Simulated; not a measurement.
# KScO2, r2SCAN: a self-consistent calculation at fixed positions

Program: an electronic-structure code (development build), plane waves with its own PAW datasets. The cell is a known structure type with other elements put in, at an estimated volume. It was generated, and needn't be a real material.

## Input

Lengths are in Å, energies in eV and positions fractional. Keys for the starting density, mixing and convergence are left out.

```yaml
crystal:
  lattice:
    - [3.457528, 0.0, 0.0]
    - [-1.728764, 2.994311, 0.0]
    - [0.0, -1.996204, 5.922715]
  atoms:
    - { symbol: K, position: [0.5, 0.0, 0.5] }
    - { symbol: Sc, position: [0.0, 0.0, 0.0] }
    - { symbol: O, position: [0.262, 0.524, 0.786] }
    - { symbol: O, position: [0.738, 0.476, 0.214] }
kpoints:
  mp_grid: { grid: [6, 6, 3], shift: [0.0, 0.0, 0.5] }
magnetization:
  spin_polarized: false
scf:
  occupations: { method: fermi_dirac }
  lower_state_search: "off"
hamiltonian:
  pseudopotentials: { kind: paw }
  xc: r2scan
basis:
  ecutwfc: 500
```

## Result

- Free energy: -4825.9145 eV per cell, -1206.4786 eV per atom (its zero depends on the PAW datasets)
- Energy extrapolated to zero smearing: -4825.9145 eV per cell
- Valence electrons: 32
- k-points at the start of the run: 34
- Spin: not polarised

Electrons near each atom are the smooth valence density's integral over a sphere (radii in Å: K 1.40, Sc 1.40, O 0.95). The spheres may overlap, only waves up to 11 Å⁻¹ are summed, and the values aren't ionic charges.

| Atom | Electrons |
|---|---|
| K 1 | 7.97 |
| Sc 2 | 9.29 |
| O 3 | 5.62 |
| O 4 | 5.62 |

Long-wave Fourier components of the smooth valence density, as its integral over the cell times exp(-iG·r), in electrons:

| h k l | d, Å | Re | Im |
|---|---|---|---|
| 0 0 1 | 5.923 | 4.14 | 0.00 |
| 0 0 2 | 2.961 | 3.02 | 0.00 |
| 0 1 -1 | 2.953 | 0.40 | 0.00 |
| 1 0 0 | 2.953 | 0.40 | 0.00 |
| 1 -1 0 | 2.953 | 0.40 | 0.00 |
| 0 1 0 | 2.837 | 2.02 | 0.00 |
| 1 0 -1 | 2.837 | 2.02 | 0.00 |
| 1 -1 1 | 2.837 | 2.02 | 0.00 |
| 0 1 -2 | 2.483 | 16.9 | 0.00 |
| 1 0 1 | 2.483 | 16.9 | 0.00 |
| 1 -1 -1 | 2.483 | 16.9 | 0.00 |
| 0 1 1 | 2.290 | -1.53 | 0.00 |
| 1 0 -2 | 2.290 | -1.53 | 0.00 |
| 1 -1 2 | 2.290 | -1.53 | 0.00 |

This state isn't known to be the ground state.
